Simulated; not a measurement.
# Co3BeGaAu2, PBE: a self-consistent calculation at fixed positions

Program: an electronic-structure code (development build), plane waves with its own PAW datasets. The cell is a stack of two films. It was generated, and needn't be a real material.

## Input

Lengths are in Å, energies in eV and positions fractional. Keys for the starting density, mixing and convergence are left out.

```yaml
crystal:
  lattice:
    - [3.574437, -0.091978, -0.067942]
    - [1.707563, 2.939505, -0.0311]
    - [-0.18985, 0.009264, 9.717616]
  atoms:
    - { symbol: Co, position: [0.905349, 0.31376, 0.067183] }
    - { symbol: Co, position: [0.155413, 0.714217, 0.182168] }
    - { symbol: Co, position: [0.527372, 0.081936, 0.286438] }
    - { symbol: Be, position: [0.946458, 0.852273, 0.451178] }
    - { symbol: Ga, position: [0.631043, 0.476979, 0.740911] }
    - { symbol: Au, position: [0.921323, 0.840112, 0.892189] }
    - { symbol: Au, position: [0.244228, 0.192469, 0.623052] }
kpoints:
  mp_grid: { grid: [6, 6, 2], shift: [0.5, 0.5, 0.5] }
magnetization:
  spin_polarized: false
scf:
  occupations: { method: fermi_dirac }
  lower_state_search: "off"
hamiltonian:
  pseudopotentials: { kind: paw }
  xc: pbe
basis:
  ecutwfc: 420
```

## Result

- Free energy: -45547.0484 eV per cell, -6506.7212 eV per atom (its zero depends on the PAW datasets)
- Energy extrapolated to zero smearing: -45546.8696 eV per cell
- Valence electrons: 104
- k-points at the start of the run: 36
- Spin: not polarised

Electrons near each atom are the smooth valence density's integral over a sphere (radii in Å: Co 1.39, Be 1.31, Ga 1.40, Au 1.40). The spheres may overlap, only waves up to 11 Å⁻¹ are summed, and the values aren't ionic charges.

| Atom | Electrons |
|---|---|
| Co 1 | 17.00 |
| Co 2 | 17.19 |
| Co 3 | 16.75 |
| Be 4 | 1.76 |
| Ga 5 | 12.96 |
| Au 6 | 18.14 |
| Au 7 | 18.17 |

Long-wave Fourier components of the smooth valence density, as its integral over the cell times exp(-iG·r), in electrons:

| h k l | d, Å | Re | Im |
|---|---|---|---|
| 0 0 1 | 9.712 | 16.8 | -1.96 |
| 0 0 2 | 4.856 | -19.6 | -16.7 |
| 0 0 3 | 3.237 | 3.87 | 11.8 |
| 1 0 0 | 3.136 | 10.5 | -0.51 |
| 1 0 -1 | 3.014 | 29.2 | 11.9 |
| 1 1 0 | 2.994 | -1.45 | 6.75 |
| 0 1 0 | 2.982 | 5.00 | -7.51 |
| 1 0 1 | 2.955 | 16.3 | 15.3 |
| 1 1 -1 | 2.888 | 2.76 | 1.99 |
| 0 1 1 | 2.851 | -2.62 | 2.30 |
| 0 1 -1 | 2.851 | -8.91 | 18.8 |
| 1 1 1 | 2.836 | 27.5 | 3.40 |
| 1 0 -2 | 2.676 | 38.5 | 11.7 |
| 1 0 2 | 2.594 | 2.53 | -4.39 |

This state isn't known to be the ground state.
